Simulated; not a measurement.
# Os4Te8, a composed functional: a self-consistent calculation at fixed positions

Program: an electronic-structure code (development build), plane waves with its own PAW datasets. The cell is strained, with displaced atoms. It was generated, and needn't be a real material.

## Input

Lengths are in Å, energies in eV and positions fractional. Keys for the starting density, mixing and convergence are left out.

```yaml
crystal:
  lattice:
    - [6.172818, -0.004227, 0.014936]
    - [-0.004227, 6.180044, -0.022244]
    - [0.014936, -0.022244, 6.230188]
  atoms:
    - { symbol: Os, position: [0.012781, 0.976875, 0.995452] }
    - { symbol: Os, position: [0.476595, 0.993995, 0.526561] }
    - { symbol: Os, position: [0.472728, 0.501224, 0.984578] }
    - { symbol: Os, position: [0.979322, 0.50832, 0.510459] }
    - { symbol: Te, position: [0.379646, 0.3782, 0.410203] }
    - { symbol: Te, position: [0.115213, 0.573867, 0.867761] }
    - { symbol: Te, position: [0.889842, 0.132861, 0.613306] }
    - { symbol: Te, position: [0.601789, 0.899062, 0.10322] }
    - { symbol: Te, position: [0.617136, 0.615555, 0.633039] }
    - { symbol: Te, position: [0.858892, 0.391396, 0.124267] }
    - { symbol: Te, position: [0.097358, 0.894289, 0.403348] }
    - { symbol: Te, position: [0.37803, 0.117432, 0.89118] }
kpoints:
  mp_grid: { grid: [3, 3, 3], shift: [0.0, 0.0, 0.5] }
magnetization:
  spin_polarized: false
scf:
  occupations: { method: fermi_dirac, width: 0.1274 }
  lower_state_search: "off"
hamiltonian:
  pseudopotentials: { kind: paw }
  xc: { exchange: { rpw86: 0.55, b88: 0.45 }, correlation: lda }
basis:
  ecutwfc: 420
```

## Result

- Free energy: -102731.8116 eV per cell, -8560.9843 eV per atom (its zero depends on the PAW datasets)
- Energy extrapolated to zero smearing: -102731.8065 eV per cell
- Valence electrons: 192
- k-points at the start of the run: 14
- Spin: not polarised

Electrons near each atom are the smooth valence density's integral over a sphere (radii in Å: Os 1.40, Te 1.40). The spheres may overlap, only waves up to 11 Å⁻¹ are summed, and the values aren't ionic charges.

| Atom | Electrons |
|---|---|
| Os 1 | 15.12 |
| Os 2 | 15.29 |
| Os 3 | 15.44 |
| Os 4 | 15.53 |
| Te 5 | 14.52 |
| Te 6 | 14.77 |
| Te 7 | 14.69 |
| Te 8 | 14.58 |
| Te 9 | 14.71 |
| Te 10 | 14.49 |
| Te 11 | 14.68 |
| Te 12 | 14.84 |

Long-wave Fourier components of the smooth valence density, as its integral over the cell times exp(-iG·r), in electrons:

| h k l | d, Å | Re | Im |
|---|---|---|---|
| 0 0 1 | 6.230 | -1.69 | 9.83 |
| 0 1 0 | 6.180 | -1.94 | -2.29 |
| 1 0 0 | 6.173 | -0.11 | -2.87 |
| 0 1 -1 | 4.403 | 0.69 | 4.18 |
| 1 0 1 | 4.396 | -1.50 | -2.84 |
| 1 0 -1 | 4.374 | -7.76 | 0.95 |
| 0 1 1 | 4.372 | -0.14 | -2.58 |
| 1 -1 0 | 4.370 | 0.09 | -3.70 |
| 1 1 0 | 4.364 | -2.67 | -2.58 |
| 1 -1 1 | 3.592 | 2.22 | 4.07 |
| 1 1 -1 | 3.577 | 4.30 | 5.82 |
| 1 1 1 | 3.572 | 5.22 | -0.03 |
| 1 -1 -1 | 3.564 | 8.54 | 2.49 |
| 0 0 2 | 3.115 | 49.3 | -3.33 |

This state isn't known to be the ground state.
